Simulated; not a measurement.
# Ag6Na2C4, PBE: a self-consistent calculation at fixed positions

Program: an electronic-structure code (development build), plane waves with its own PAW datasets. The cell is a known structure type with other elements put in, then strained and with its atoms displaced. It was generated, and needn't be a real material.

## Input

Lengths are in Å, energies in eV and positions fractional. Keys for the starting density, mixing and convergence are left out.

```yaml
crystal:
  lattice:
    - [0.071544, -0.01257, 6.039381]
    - [6.131944, 0.007652, 0.073784]
    - [3.036685, 5.322601, -2.993785]
  atoms:
    - { symbol: Ag, position: [0.002755, 0.976732, 0.995583] }
    - { symbol: Ag, position: [0.516661, 0.006475, 0.003732] }
    - { symbol: Ag, position: [0.496121, 0.978438, 0.533561] }
    - { symbol: Ag, position: [0.974003, 0.035341, 0.458209] }
    - { symbol: Ag, position: [0.018533, 0.498257, 0.506156] }
    - { symbol: Ag, position: [0.509423, 0.485495, 0.539579] }
    - { symbol: Na, position: [0.232089, 0.529612, 0.978298] }
    - { symbol: Na, position: [0.706626, 0.535743, 0.969255] }
    - { symbol: C, position: [0.123981, 0.169082, 0.23896] }
    - { symbol: C, position: [0.875579, 0.814954, 0.809551] }
    - { symbol: C, position: [0.396574, 0.394931, 0.801439] }
    - { symbol: C, position: [0.623135, 0.595924, 0.208812] }
kpoints:
  mp_grid: { grid: [4, 4, 4], shift: [0.0, 0.0, 0.0] }
magnetization:
  spin_polarized: false
scf:
  occupations: { method: fermi_dirac }
  lower_state_search: "off"
hamiltonian:
  pseudopotentials: { kind: paw }
  xc: pbe
basis:
  ecutwfc: 420
```

## Result

- Free energy: -49500.8540 eV per cell, -4125.0712 eV per atom (its zero depends on the PAW datasets)
- Energy extrapolated to zero smearing: -49500.6837 eV per cell
- Valence electrons: 148
- k-points at the start of the run: 36
- Spin: not polarised

Electrons near each atom are the smooth valence density's integral over a sphere (radii in Å: Ag 1.40, Na 1.40, C 1.06). The spheres may overlap, only waves up to 11 Å⁻¹ are summed, and the values aren't ionic charges.

| Atom | Electrons |
|---|---|
| Ag 1 | 18.26 |
| Ag 2 | 18.13 |
| Ag 3 | 18.24 |
| Ag 4 | 18.12 |
| Ag 5 | 18.12 |
| Ag 6 | 18.09 |
| Na 7 | 8.67 |
| Na 8 | 8.97 |
| C 9 | 3.55 |
| C 10 | 3.70 |
| C 11 | 3.64 |
| C 12 | 3.42 |

Long-wave Fourier components of the smooth valence density, as its integral over the cell times exp(-iG·r), in electrons:

| h k l | d, Å | Re | Im |
|---|---|---|---|
| 0 1 1 | 5.316 | 13.5 | 0.50 |
| 0 0 1 | 5.312 | -12.3 | 6.24 |
| 0 1 0 | 5.304 | 14.0 | 1.89 |
| 1 0 -1 | 5.259 | -1.50 | 11.4 |
| 1 0 0 | 5.240 | -1.80 | 2.84 |
| 1 1 0 | 4.354 | 0.62 | 2.83 |
| 1 -1 -1 | 4.251 | 2.40 | -5.47 |
| 1 1 -1 | 3.370 | 10.3 | 8.43 |
| 1 1 1 | 3.366 | -7.90 | 2.96 |
| 1 -1 -2 | 3.327 | -9.01 | -4.58 |
| 1 -1 0 | 3.312 | 10.0 | 4.73 |
| 0 1 2 | 3.070 | 12.9 | 6.69 |
| 0 2 1 | 3.065 | -21.1 | 2.15 |
| 0 1 -1 | 3.063 | 15.1 | 13.3 |

This state isn't known to be the ground state.
